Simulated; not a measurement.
# PbFe3, r2SCAN: a self-consistent calculation at fixed positions

Program: an electronic-structure code (development build), plane waves with its own PAW datasets. The cell is a known structure type with other elements put in, then strained and with its atoms displaced. It was generated, and needn't be a real material.

## Input

Lengths are in Å, energies in eV and positions fractional. Keys for the starting density, mixing and convergence are left out.

```yaml
crystal:
  lattice:
    - [4.020615, 0.019053, -0.009581]
    - [0.019053, 3.996644, 0.001073]
    - [-0.009581, 0.001073, 4.018735]
  atoms:
    - { symbol: Pb, position: [0.000157, 0.991434, 0.011625] }
    - { symbol: Fe, position: [0.98314, 0.524147, 0.500489] }
    - { symbol: Fe, position: [0.488523, 0.050544, 0.483145] }
    - { symbol: Fe, position: [0.529023, 0.463792, 0.003142] }
kpoints:
  mp_grid: { grid: [5, 5, 5], shift: [0.0, 0.5, 0.5] }
magnetization:
  spin_polarized: false
scf:
  occupations: { method: fermi_dirac }
  lower_state_search: "off"
hamiltonian:
  pseudopotentials: { kind: paw }
  xc: r2scan
basis:
  ecutwfc: 500
```

## Result

- Free energy: -25372.2840 eV per cell, -6343.0710 eV per atom (its zero depends on the PAW datasets)
- Energy extrapolated to zero smearing: -25372.0588 eV per cell
- Valence electrons: 62
- k-points at the start of the run: 63
- Spin: not polarised

Electrons near each atom are the smooth valence density's integral over a sphere (radii in Å: Pb 1.40, Fe 1.40). The spheres may overlap, only waves up to 11 Å⁻¹ are summed, and the values aren't ionic charges.

| Atom | Electrons |
|---|---|
| Pb 1 | 12.22 |
| Fe 2 | 15.41 |
| Fe 3 | 15.44 |
| Fe 4 | 15.47 |

Long-wave Fourier components of the smooth valence density, as its integral over the cell times exp(-iG·r), in electrons:

| h k l | d, Å | Re | Im |
|---|---|---|---|
| 1 0 0 | 4.020 | -3.36 | 2.83 |
| 0 0 1 | 4.019 | -3.51 | -2.32 |
| 0 1 0 | 3.997 | -3.75 | -4.57 |
| 1 0 -1 | 2.849 | -3.78 | 0.72 |
| 1 1 0 | 2.848 | -3.63 | 4.10 |
| 1 0 1 | 2.836 | -3.88 | 2.55 |
| 0 1 1 | 2.835 | -3.62 | -1.82 |
| 0 1 -1 | 2.833 | -2.83 | 1.07 |
| 1 -1 0 | 2.821 | -3.72 | -11.9 |
| 1 1 -1 | 2.327 | 33.5 | -2.41 |
| 1 1 1 | 2.320 | 34.0 | -1.65 |
| 1 -1 -1 | 2.313 | 32.6 | 1.57 |
| 1 -1 1 | 2.305 | 31.5 | 2.25 |
| 2 0 0 | 2.010 | 28.8 | -0.02 |

This state isn't known to be the ground state.
